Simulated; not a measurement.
# PdSe2O8K2, PBE: a self-consistent calculation at fixed positions

Program: an electronic-structure code (development build), plane waves with its own PAW datasets. The cell is a known structure type with other elements put in, then strained and with its atoms displaced. It was generated, and needn't be a real material.

## Input

Lengths are in Å, energies in eV and positions fractional. Keys for the starting density, mixing and convergence are left out.

```yaml
crystal:
  lattice:
    - [5.21709, -0.005298, -0.052214]
    - [2.075425, 6.093271, -0.031292]
    - [0.436298, 2.065567, 7.292535]
  atoms:
    - { symbol: Pd, position: [0.49428, 0.003811, 0.498763] }
    - { symbol: Se, position: [0.141258, 0.676486, 0.724321] }
    - { symbol: Se, position: [0.912192, 0.309119, 0.289359] }
    - { symbol: O, position: [0.292167, 0.747927, 0.528243] }
    - { symbol: O, position: [0.729719, 0.211341, 0.496649] }
    - { symbol: O, position: [0.111275, 0.85769, 0.861877] }
    - { symbol: O, position: [0.868962, 0.10921, 0.149851] }
    - { symbol: O, position: [0.261901, 0.401823, 0.817269] }
    - { symbol: O, position: [0.729595, 0.596667, 0.166051] }
    - { symbol: O, position: [0.219929, 0.307428, 0.3389] }
    - { symbol: O, position: [0.789503, 0.69164, 0.651562] }
    - { symbol: K, position: [0.787084, 0.26559, 0.813138] }
    - { symbol: K, position: [0.228978, 0.728556, 0.193666] }
kpoints:
  mp_grid: { grid: [4, 3, 3], shift: [0.5, 0.0, 0.5] }
magnetization:
  spin_polarized: false
scf:
  occupations: { method: fermi_dirac }
  lower_state_search: "off"
hamiltonian:
  pseudopotentials: { kind: paw }
  xc: pbe
basis:
  ecutwfc: 420
```

## Result

- Free energy: -25516.6878 eV per cell, -1962.8221 eV per atom (its zero depends on the PAW datasets)
- Energy extrapolated to zero smearing: -25516.6825 eV per cell
- Valence electrons: 116
- k-points at the start of the run: 18
- Spin: not polarised

Electrons near each atom are the smooth valence density's integral over a sphere (radii in Å: Pd 1.40, Se 1.40, O 0.95, K 1.40). The spheres may overlap, only waves up to 11 Å⁻¹ are summed, and the values aren't ionic charges.

| Atom | Electrons |
|---|---|
| Pd 1 | 17.11 |
| Se 2 | 17.20 |
| Se 3 | 16.34 |
| O 4 | 5.73 |
| O 5 | 5.57 |
| O 6 | 5.64 |
| O 7 | 5.48 |
| O 8 | 5.74 |
| O 9 | 5.55 |
| O 10 | 5.73 |
| O 11 | 5.52 |
| K 12 | 7.91 |
| K 13 | 7.92 |

Long-wave Fourier components of the smooth valence density, as its integral over the cell times exp(-iG·r), in electrons:

| h k l | d, Å | Re | Im |
|---|---|---|---|
| 0 0 1 | 7.300 | -21.9 | 0.72 |
| 0 1 0 | 5.868 | -1.23 | 0.06 |
| 0 1 1 | 5.332 | -33.2 | -0.23 |
| 1 0 0 | 4.936 | 14.2 | -3.30 |
| 1 1 0 | 4.568 | 10.9 | 0.98 |
| 1 1 1 | 4.208 | -9.03 | 3.95 |
| 1 0 -1 | 4.174 | 4.39 | 2.20 |
| 0 1 -1 | 4.067 | 8.62 | 3.60 |
| 1 0 1 | 4.009 | 27.2 | -0.67 |
| 0 0 2 | 3.650 | -19.3 | 0.22 |
| 1 1 -1 | 3.606 | 40.4 | -1.92 |
| 0 1 2 | 3.562 | 51.9 | 0.28 |
| 1 -1 0 | 3.292 | -37.8 | 5.87 |
| 1 -1 -1 | 3.228 | 6.36 | 0.81 |

This state isn't known to be the ground state.
